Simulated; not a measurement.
# Cs2Cl6ReHg, PBE: a self-consistent calculation at fixed positions

Program: an electronic-structure code (development build), plane waves with its own PAW datasets. The cell is a crystal's, with a point defect. It was generated, and needn't be a real material.

## Input

Lengths are in Å, energies in eV and positions fractional. Keys for the starting density, mixing and convergence are left out.

```yaml
crystal:
  lattice:
    - [-0.018361, 5.306313, 5.264327]
    - [5.217372, -0.008762, 5.254728]
    - [5.232613, 5.311955, -0.024003]
  atoms:
    - { symbol: Cs, position: [0.248479, 0.244937, 0.24517] }
    - { symbol: Cs, position: [0.747543, 0.750353, 0.748829] }
    - { symbol: Cl, position: [0.772451, 0.228401, 0.231285] }
    - { symbol: Cl, position: [0.229759, 0.778303, 0.233273] }
    - { symbol: Cl, position: [0.231949, 0.77788, 0.769176] }
    - { symbol: Cl, position: [0.765948, 0.232735, 0.772922] }
    - { symbol: Cl, position: [0.225686, 0.235147, 0.767951] }
    - { symbol: Cl, position: [0.771195, 0.768672, 0.228209] }
    - { symbol: Re, position: [0.004671, 0.996769, 0.000973] }
    - { symbol: Hg, position: [0.55301, 0.557663, 0.457272] }
kpoints:
  mp_grid: { grid: [3, 3, 3], shift: [0.5, 0.0, 0.5] }
magnetization:
  spin_polarized: false
scf:
  occupations: { method: fermi_dirac }
  lower_state_search: "off"
hamiltonian:
  pseudopotentials: { kind: paw }
  xc: pbe
basis:
  ecutwfc: 420
```

## Result

- Free energy: -42509.1721 eV per cell, -4250.9172 eV per atom (its zero depends on the PAW datasets)
- Energy extrapolated to zero smearing: -42508.9579 eV per cell
- Valence electrons: 95
- k-points at the start of the run: 14
- Spin: not polarised

Electrons near each atom are the smooth valence density's integral over a sphere (radii in Å: Cs 1.40, Cl 1.28, Re 1.40, Hg 1.40). The spheres may overlap, only waves up to 11 Å⁻¹ are summed, and the values aren't ionic charges.

| Atom | Electrons |
|---|---|
| Cs 1 | 6.68 |
| Cs 2 | 6.68 |
| Cl 3 | 6.24 |
| Cl 4 | 6.23 |
| Cl 5 | 6.27 |
| Cl 6 | 6.22 |
| Cl 7 | 6.22 |
| Cl 8 | 6.40 |
| Re 9 | 13.51 |
| Hg 10 | 18.66 |

Long-wave Fourier components of the smooth valence density, as its integral over the cell times exp(-iG·r), in electrons:

| h k l | d, Å | Re | Im |
|---|---|---|---|
| 0 0 1 | 6.106 | 0.20 | -4.68 |
| 1 0 0 | 6.097 | 0.52 | 5.34 |
| 0 1 0 | 6.082 | 1.20 | 6.27 |
| 1 1 1 | 6.069 | 0.61 | 6.89 |
| 1 0 1 | 5.314 | 28.4 | -1.75 |
| 1 1 0 | 5.271 | 24.6 | -11.8 |
| 0 1 1 | 5.234 | 28.4 | -2.19 |
| 0 1 -1 | 3.747 | 21.7 | -8.17 |
| 2 1 1 | 3.737 | 20.4 | -10.3 |
| 1 -1 0 | 3.730 | 24.5 | -0.36 |
| 1 1 2 | 3.728 | 24.2 | -0.90 |
| 1 0 -1 | 3.726 | 21.9 | -8.07 |
| 1 2 1 | 3.702 | 20.1 | -9.88 |
| 1 0 2 | 3.201 | -5.45 | -2.95 |

This state isn't known to be the ground state.
